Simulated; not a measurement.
# Te2, a composed functional: a self-consistent calculation at fixed positions

Program: an electronic-structure code (development build), plane waves with its own PAW datasets. The system is an isolated atom, molecule or cluster in a periodic box.

## Input

Lengths are in Å, energies in eV and positions fractional. Keys for the starting density, mixing and convergence are left out.

```yaml
crystal:
  lattice:
    - [13.024757, 0.0, 0.0]
    - [0.0, 9.479917, 0.0]
    - [0.0, 0.0, 12.630701]
  atoms:
    - { symbol: Te, position: [0.379548, 0.297891, 0.097728] }
    - { symbol: Te, position: [0.26198, 0.380712, 0.936689] }
kpoints:
  mp_grid: { grid: [1, 1, 1], shift: [0.0, 0.0, 0.0] }
magnetization:
  spin_polarized: false
scf:
  occupations: { method: gaussian, width: 0.0132 }
  lower_state_search: "off"
hamiltonian:
  pseudopotentials: { kind: paw }
  xc:
    exchange: { pbe: { weight: 1.0, kappa: 0.764, mu: 0.1326 } }
    correlation: pbe
basis:
  ecutwfc: 420
```

## Result

- Free energy: -13797.3617 eV per cell, -6898.6809 eV per atom (its zero depends on the PAW datasets)
- Energy extrapolated to zero smearing: -13797.3543 eV per cell
- Valence electrons: 32
- k-points at the start of the run: 1
- Spin: not polarised

Electrons near each atom are the smooth valence density's integral over a sphere (radii in Å: Te 1.40). The spheres may overlap, only waves up to 11 Å⁻¹ are summed, and the values aren't ionic charges.

| Atom | Electrons |
|---|---|
| Te 1 | 13.95 |
| Te 2 | 13.95 |

Long-wave Fourier components of the smooth valence density, as its integral over the cell times exp(-iG·r), in electrons:

| h k l | d, Å | Re | Im |
|---|---|---|---|
| 1 0 0 | 13.025 | -12.4 | -26.0 |
| 0 0 1 | 12.631 | 26.9 | -2.91 |
| 0 1 0 | 9.480 | -15.4 | -24.5 |
| 1 0 1 | 9.067 | -10.1 | -16.3 |
| 1 0 -1 | 9.067 | -9.72 | -27.8 |
| 1 1 0 | 7.665 | -15.4 | 24.3 |
| 1 -1 0 | 7.665 | 23.3 | 2.73 |
| 0 1 1 | 7.582 | -17.4 | -22.0 |
| 0 1 -1 | 7.582 | -9.15 | -18.8 |
| 1 1 1 | 6.553 | -10.1 | 20.5 |
| 1 1 -1 | 6.553 | -16.1 | 20.1 |
| 1 -1 1 | 6.553 | 11.9 | 0.10 |
| 1 -1 -1 | 6.553 | 27.0 | 6.17 |
| 2 0 0 | 6.512 | -13.0 | 16.1 |

This state isn't known to be the ground state.
